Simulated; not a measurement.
# Br4Se4, PBE: a self-consistent calculation at fixed positions

Program: an electronic-structure code (development build), plane waves with its own PAW datasets. The cell is a known structure type with other elements put in, at an estimated volume. It was generated, and needn't be a real material.

## Input

Lengths are in Å, energies in eV and positions fractional. Keys for the starting density, mixing and convergence are left out.

```yaml
crystal:
  lattice:
    - [-13.993367, 0.0, 0.0]
    - [0.0, -3.520644, 2.720356]
    - [0.0, 3.520644, 2.720356]
  atoms:
    - { symbol: Br, position: [0.83814, 0.94333, 0.05667] }
    - { symbol: Br, position: [0.16186, 0.05667, 0.94333] }
    - { symbol: Br, position: [0.66186, 0.44333, 0.55667] }
    - { symbol: Br, position: [0.33814, 0.55667, 0.44333] }
    - { symbol: Se, position: [0.9532, 0.1903, 0.4087] }
    - { symbol: Se, position: [0.0468, 0.4087, 0.1903] }
    - { symbol: Se, position: [0.5468, 0.6903, 0.9087] }
    - { symbol: Se, position: [0.4532, 0.9087, 0.6903] }
kpoints:
  mp_grid: { grid: [2, 4, 4], shift: [0.5, 0.5, 0.5] }
magnetization:
  spin_polarized: false
scf:
  occupations: { method: fermi_dirac, width: 0.0122 }
  lower_state_search: "off"
hamiltonian:
  pseudopotentials: { kind: paw }
  xc: pbe
basis:
  ecutwfc: 420
```

## Result

- Free energy: -33008.2831 eV per cell, -4126.0354 eV per atom (its zero depends on the PAW datasets)
- Energy extrapolated to zero smearing: -33008.2831 eV per cell
- Valence electrons: 92
- k-points at the start of the run: 6
- Spin: not polarised

Electrons near each atom are the smooth valence density's integral over a sphere (radii in Å: Br 1.40, Se 1.40). The spheres may overlap, only waves up to 11 Å⁻¹ are summed, and the values aren't ionic charges.

| Atom | Electrons |
|---|---|
| Br 1 | 6.07 |
| Br 2 | 6.07 |
| Br 3 | 6.07 |
| Br 4 | 6.07 |
| Se 5 | 15.37 |
| Se 6 | 15.37 |
| Se 7 | 15.37 |
| Se 8 | 15.37 |

Long-wave Fourier components of the smooth valence density, as its integral over the cell times exp(-iG·r), in electrons:

| h k l | d, Å | Re | Im |
|---|---|---|---|
| 2 0 0 | 6.997 | 38.1 | 0.00 |
| 1 0 1 | 4.115 | -3.01 | -35.7 |
| 1 0 -1 | 4.115 | -3.01 | 35.7 |
| 1 1 0 | 4.115 | -3.01 | -35.7 |
| 1 -1 0 | 4.115 | -3.01 | 35.7 |
| 2 0 1 | 3.667 | -0.42 | -15.9 |
| 2 0 -1 | 3.667 | 0.42 | -15.9 |
| 2 1 0 | 3.667 | 0.42 | 15.9 |
| 2 -1 0 | 3.667 | -0.42 | 15.9 |
| 0 1 -1 | 3.521 | 20.2 | 0.00 |
| 4 0 0 | 3.498 | 9.48 | 0.00 |
| 1 1 -1 | 3.414 | -20.8 | 0.00 |
| 1 -1 1 | 3.414 | 20.8 | 0.00 |
| 3 0 1 | 3.164 | -18.3 | -20.9 |

This state isn't known to be the ground state.
